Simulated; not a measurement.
# Dy2CrH6, PBE: a self-consistent calculation at fixed positions

Program: an electronic-structure code (development build), plane waves with its own PAW datasets. The cell is a known structure type with other elements put in, at an estimated volume. It was generated, and needn't be a real material.

## Input

Lengths are in Å, energies in eV and positions fractional. Keys for the starting density, mixing and convergence are left out.

```yaml
crystal:
  lattice:
    - [5.29323486, 0.0, 0.0]
    - [-2.64661693, 4.58407873, 0.0]
    - [0.0, 0.0, 3.9417703]
  atoms:
    - { symbol: Dy, position: [0.3333, 0.6667, 0.2641], spin: 5.0 }
    - { symbol: Dy, position: [0.6667, 0.3333, 0.7359], spin: 5.0 }
    - { symbol: Cr, position: [0.0, 0.0, 0.0], spin: 3.0 }
    - { symbol: H, position: [0.8221, 0.1779, 0.243] }
    - { symbol: H, position: [0.8221, 0.6442, 0.243] }
    - { symbol: H, position: [0.3558, 0.1779, 0.243] }
    - { symbol: H, position: [0.1779, 0.8221, 0.757] }
    - { symbol: H, position: [0.6442, 0.8221, 0.757] }
    - { symbol: H, position: [0.1779, 0.3558, 0.757] }
kpoints:
  mp_grid: { grid: [4, 4, 5], shift: [0.0, 0.0, 0.5] }
magnetization:
  spin_polarized: true
scf:
  occupations: { method: cold, width: 0.0122 }
hamiltonian:
  pseudopotentials: { kind: paw }
  xc: pbe
basis:
  ecutwfc: 420
```

## Result

- Free energy: -24686.4566 eV per cell, -2742.9396 eV per atom (its zero depends on the PAW datasets)
- Energy extrapolated to zero smearing: -24686.4566 eV per cell
- Valence electrons: 60
- k-points at the start of the run: 42 (the crystal's symmetry wasn't imposed)
- Spin: collinear
- Total spin moment of the cell: about 10.0 μB

Electrons near each atom are the smooth valence density's integral over a sphere (radii in Å: Dy 1.40, Cr 1.40, H 0.66). The spheres may overlap, only waves up to 11 Å⁻¹ are summed, and the values aren't ionic charges. The spin moments are the program's own, from other spheres that don't overlap.

| Atom | Electrons | Spin moment, μB |
|---|---|---|
| Dy 1 | 17.79 | 4.41 |
| Dy 2 | 17.79 | 4.41 |
| Cr 3 | 13.34 | 0.92 |
| H 4 | 0.65 | -0.01 |
| H 5 | 0.65 | -0.01 |
| H 6 | 0.65 | -0.01 |
| H 7 | 0.65 | -0.01 |
| H 8 | 0.65 | -0.01 |
| H 9 | 0.65 | -0.01 |

Long-wave Fourier components of the smooth valence density, as its integral over the cell times exp(-iG·r), in electrons:

| h k l | d, Å | Re | Im |
|---|---|---|---|
| 0 1 0 | 4.584 | -3.77 | 0.00 |
| 1 0 0 | 4.584 | -3.76 | 0.00 |
| 1 -1 0 | 4.584 | -3.77 | 0.00 |
| 0 0 1 | 3.942 | 8.62 | 0.00 |
| 0 1 1 | 2.989 | 30.7 | 0.00 |
| 0 1 -1 | 2.989 | -9.82 | 0.00 |
| 1 0 1 | 2.989 | -9.86 | 0.00 |
| 1 0 -1 | 2.989 | 30.8 | 0.00 |
| 1 -1 1 | 2.989 | 30.8 | 0.00 |
| 1 -1 -1 | 2.989 | -9.85 | 0.00 |
| 1 1 0 | 2.647 | 30.2 | 0.00 |
| 1 -2 0 | 2.647 | 30.2 | 0.00 |
| 2 -1 0 | 2.647 | 30.2 | 0.00 |
| 0 2 0 | 2.292 | -4.30 | 0.00 |

This state isn't known to be the ground state. An open f shell has many self-consistent states, and a run often ends in a higher one.
